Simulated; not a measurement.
# Y6FeH2, BLYP: a self-consistent calculation at fixed positions

Program: an electronic-structure code (development build), plane waves with its own PAW datasets. The cell is a known structure type with other elements put in, then strained and with its atoms displaced. It was generated, and needn't be a real material.

## Input

Lengths are in Å, energies in eV and positions fractional. Keys for the starting density, mixing and convergence are left out.

```yaml
crystal:
  lattice:
    - [7.419623, -0.161597, 0.017637]
    - [-3.849759, 6.583164, 0.121142]
    - [0.009065, 0.077129, 3.82645]
  atoms:
    - { symbol: "Y", position: [0.228609, 0.964583, 0.042134] }
    - { symbol: "Y", position: [0.799012, 0.76139, 0.912063] }
    - { symbol: "Y", position: [0.004843, 0.213753, 0.027529] }
    - { symbol: "Y", position: [0.602873, 0.980039, 0.47187] }
    - { symbol: "Y", position: [0.438668, 0.393888, 0.55593] }
    - { symbol: "Y", position: [0.956469, 0.548819, 0.507749] }
    - { symbol: Fe, position: [0.963327, 0.988078, 0.455184] }
    - { symbol: H, position: [0.331195, 0.713681, 0.971659] }
    - { symbol: H, position: [0.675286, 0.315296, 0.060316] }
kpoints:
  mp_grid: { grid: [3, 3, 5], shift: [0.5, 0.0, 0.5] }
magnetization:
  spin_polarized: false
scf:
  occupations: { method: fermi_dirac, width: 0.0179 }
  lower_state_search: "off"
hamiltonian:
  pseudopotentials: { kind: paw }
  xc: blyp
basis:
  ecutwfc: 420
```

## Result

- Free energy: -27682.7822 eV per cell, -3075.8647 eV per atom (its zero depends on the PAW datasets)
- Energy extrapolated to zero smearing: -27682.7764 eV per cell
- Valence electrons: 84
- k-points at the start of the run: 23
- Spin: not polarised

Electrons near each atom are the smooth valence density's integral over a sphere (radii in Å: Y 1.40, Fe 1.40, H 0.66). The spheres may overlap, only waves up to 11 Å⁻¹ are summed, and the values aren't ionic charges.

| Atom | Electrons |
|---|---|
| Y 1 | 9.21 |
| Y 2 | 9.56 |
| Y 3 | 9.43 |
| Y 4 | 9.05 |
| Y 5 | 8.96 |
| Y 6 | 9.02 |
| Fe 7 | 16.52 |
| H 8 | 0.58 |
| H 9 | 0.58 |

Long-wave Fourier components of the smooth valence density, as its integral over the cell times exp(-iG·r), in electrons:

| h k l | d, Å | Re | Im |
|---|---|---|---|
| 1 -1 0 | 6.563 | 18.6 | -1.41 |
| 0 1 0 | 6.494 | 19.2 | 1.72 |
| 1 0 0 | 6.322 | 19.8 | 7.30 |
| 0 0 1 | 3.824 | -11.5 | -1.71 |
| 1 -2 0 | 3.811 | 1.45 | 7.39 |
| 2 -1 0 | 3.707 | 2.45 | 4.50 |
| 1 1 0 | 3.670 | 2.36 | 2.72 |
| 0 1 1 | 3.355 | -3.40 | -6.92 |
| 1 -1 -1 | 3.326 | -4.78 | -4.39 |
| 1 0 1 | 3.308 | -1.97 | -11.1 |
| 1 -1 1 | 3.283 | -1.17 | -0.38 |
| 2 -2 0 | 3.281 | 13.2 | 1.36 |
| 0 2 0 | 3.247 | 16.5 | 6.39 |
| 0 1 -1 | 3.239 | 1.65 | 8.34 |

This state isn't known to be the ground state.
